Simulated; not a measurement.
# H6Cs2Be2, PBE: a self-consistent calculation at fixed positions

Program: an electronic-structure code (development build), plane waves with its own PAW datasets. The cell is disordered. It was generated, and needn't be a real material.

## Input

Lengths are in Å, energies in eV and positions fractional. Keys for the starting density, mixing and convergence are left out.

```yaml
crystal:
  lattice:
    - [6.7873, -0.295948, -0.213944]
    - [0.572239, 5.773449, -0.556312]
    - [-1.238231, -0.340707, 6.380076]
  atoms:
    - { symbol: H, position: [0.143611, 0.955442, 0.753781] }
    - { symbol: H, position: [0.483393, 0.152416, 0.838354] }
    - { symbol: Cs, position: [0.468637, 0.730982, 0.084392] }
    - { symbol: Cs, position: [0.797849, 0.304289, 0.600811] }
    - { symbol: H, position: [0.178638, 0.535817, 0.506702] }
    - { symbol: H, position: [0.960652, 0.794891, 0.60782] }
    - { symbol: H, position: [0.066974, 0.795082, 0.251305] }
    - { symbol: H, position: [0.349707, 0.386698, 0.654937] }
    - { symbol: Be, position: [0.208391, 0.206244, 0.334112] }
    - { symbol: Be, position: [0.938473, 0.865666, 0.938896] }
kpoints:
  mp_grid: { grid: [3, 3, 3], shift: [0.0, 0.0, 0.5] }
magnetization:
  spin_polarized: false
scf:
  occupations: { method: fermi_dirac }
  lower_state_search: "off"
hamiltonian:
  pseudopotentials: { kind: paw }
  xc: pbe
basis:
  ecutwfc: 420
```

## Result

- Free energy: -11611.4881 eV per cell, -1161.1488 eV per atom (its zero depends on the PAW datasets)
- Energy extrapolated to zero smearing: -11611.4187 eV per cell
- Valence electrons: 28
- k-points at the start of the run: 14
- Spin: not polarised

Electrons near each atom are the smooth valence density's integral over a sphere (radii in Å: H 0.66, Cs 1.40, Be 1.31). The spheres may overlap, only waves up to 11 Å⁻¹ are summed, and the values aren't ionic charges.

| Atom | Electrons |
|---|---|
| H 1 | 0.51 |
| H 2 | 0.50 |
| Cs 3 | 6.68 |
| Cs 4 | 6.68 |
| H 5 | 0.49 |
| H 6 | 0.49 |
| H 7 | 0.50 |
| H 8 | 0.49 |
| Be 9 | 1.10 |
| Be 10 | 1.12 |

Long-wave Fourier components of the smooth valence density, as its integral over the cell times exp(-iG·r), in electrons:

| h k l | d, Å | Re | Im |
|---|---|---|---|
| 1 0 0 | 6.631 | -1.68 | 1.68 |
| 0 0 1 | 6.274 | -0.55 | 2.19 |
| 0 1 0 | 5.748 | -1.15 | 0.91 |
| 1 0 -1 | 5.134 | -2.55 | -6.60 |
| 0 1 -1 | 4.610 | -2.99 | 9.00 |
| 1 1 0 | 4.393 | 5.47 | -4.16 |
| 1 -1 0 | 4.295 | -3.10 | 1.96 |
| 1 0 1 | 4.139 | -9.15 | -0.59 |
| 1 1 -1 | 4.138 | 0.70 | -4.09 |
| 0 1 1 | 3.944 | 7.57 | 7.45 |
| 1 -1 -1 | 3.580 | -0.08 | 4.42 |
| 1 -1 1 | 3.509 | 5.74 | 1.10 |
| 2 0 0 | 3.316 | 1.23 | 2.92 |
| 2 0 -1 | 3.228 | 7.54 | 2.55 |

This state isn't known to be the ground state.
